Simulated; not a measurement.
# Tl3S3Pt, r2SCAN0: a self-consistent calculation at fixed positions

Program: an electronic-structure code (development build), plane waves with its own PAW datasets. The cell is a known structure type with other elements put in, at an estimated volume. It was generated, and needn't be a real material.

## Input

Lengths are in Å, energies in eV and positions fractional. Keys for the starting density, mixing and convergence are left out.

```yaml
crystal:
  lattice:
    - [4.738032, 2.735501, 2.27029]
    - [-4.738032, 2.735501, 2.27029]
    - [0.0, -5.471011, 2.27029]
  atoms:
    - { symbol: Tl, position: [0.2052, 0.2052, 0.5896] }
    - { symbol: Tl, position: [0.5896, 0.2052, 0.2052] }
    - { symbol: Tl, position: [0.2052, 0.5896, 0.2052] }
    - { symbol: S, position: [0.6532, 0.6532, 0.0376] }
    - { symbol: S, position: [0.0376, 0.6532, 0.6532] }
    - { symbol: S, position: [0.6532, 0.0376, 0.6532] }
    - { symbol: Pt, position: [0.745, 0.745, 0.745] }
kpoints:
  mp_grid: { grid: [2, 2, 2], shift: [0, 0, 0] }
magnetization:
  spin_polarized: false
scf:
  occupations: { method: cold, width: 0.038 }
hamiltonian:
  pseudopotentials: { kind: paw }
  xc: r2scan0
basis:
  ecutwfc: 500
```

## Result

The hybrid ran on the mesh above. Its free energy and density were then corrected to a 4×4×4 mesh, by adding the change that an r2SCAN run showed between the two meshes.

- Free energy: -49618.0528 eV per cell, -7088.2933 eV per atom (its zero depends on the PAW datasets)
- Valence electrons: 75
- k-points at the start of the run: 4
- Spin: not polarised

Electrons near each atom are the smooth valence density's integral over a sphere (radii in Å: Tl 1.40, S 1.32, Pt 1.40). The spheres may overlap, only waves up to 11 Å⁻¹ are summed, and the values aren't ionic charges.

| Atom | Electrons |
|---|---|
| Tl 1 | 11.17 |
| Tl 2 | 11.17 |
| Tl 3 | 11.17 |
| S 4 | 5.51 |
| S 5 | 5.51 |
| S 6 | 5.51 |
| Pt 7 | 17.57 |

Long-wave Fourier components of the smooth valence density, as its integral over the cell times exp(-iG·r), in electrons:

| h k l | d, Å | Re | Im |
|---|---|---|---|
| 0 0 1 | 5.241 | -4.23 | 7.36 |
| 1 0 0 | 5.241 | -4.23 | 7.36 |
| 0 1 0 | 5.241 | -4.23 | 7.36 |
| 1 0 -1 | 4.738 | 7.42 | 0.00 |
| 0 1 -1 | 4.738 | 7.42 | 0.00 |
| 1 -1 0 | 4.738 | 7.42 | 0.00 |
| 1 1 -1 | 3.515 | -4.49 | 23.2 |
| 1 -1 1 | 3.515 | -4.49 | 23.2 |
| 1 -1 -1 | 3.515 | -4.49 | -23.2 |
| 1 0 1 | 3.145 | -16.3 | 11.9 |
| 0 1 1 | 3.145 | -16.3 | 11.9 |
| 1 1 0 | 3.145 | -16.3 | 11.9 |
| 0 1 -2 | 2.823 | 7.03 | -9.43 |
| 1 0 -2 | 2.823 | 7.03 | -9.43 |

This state isn't known to be the ground state.
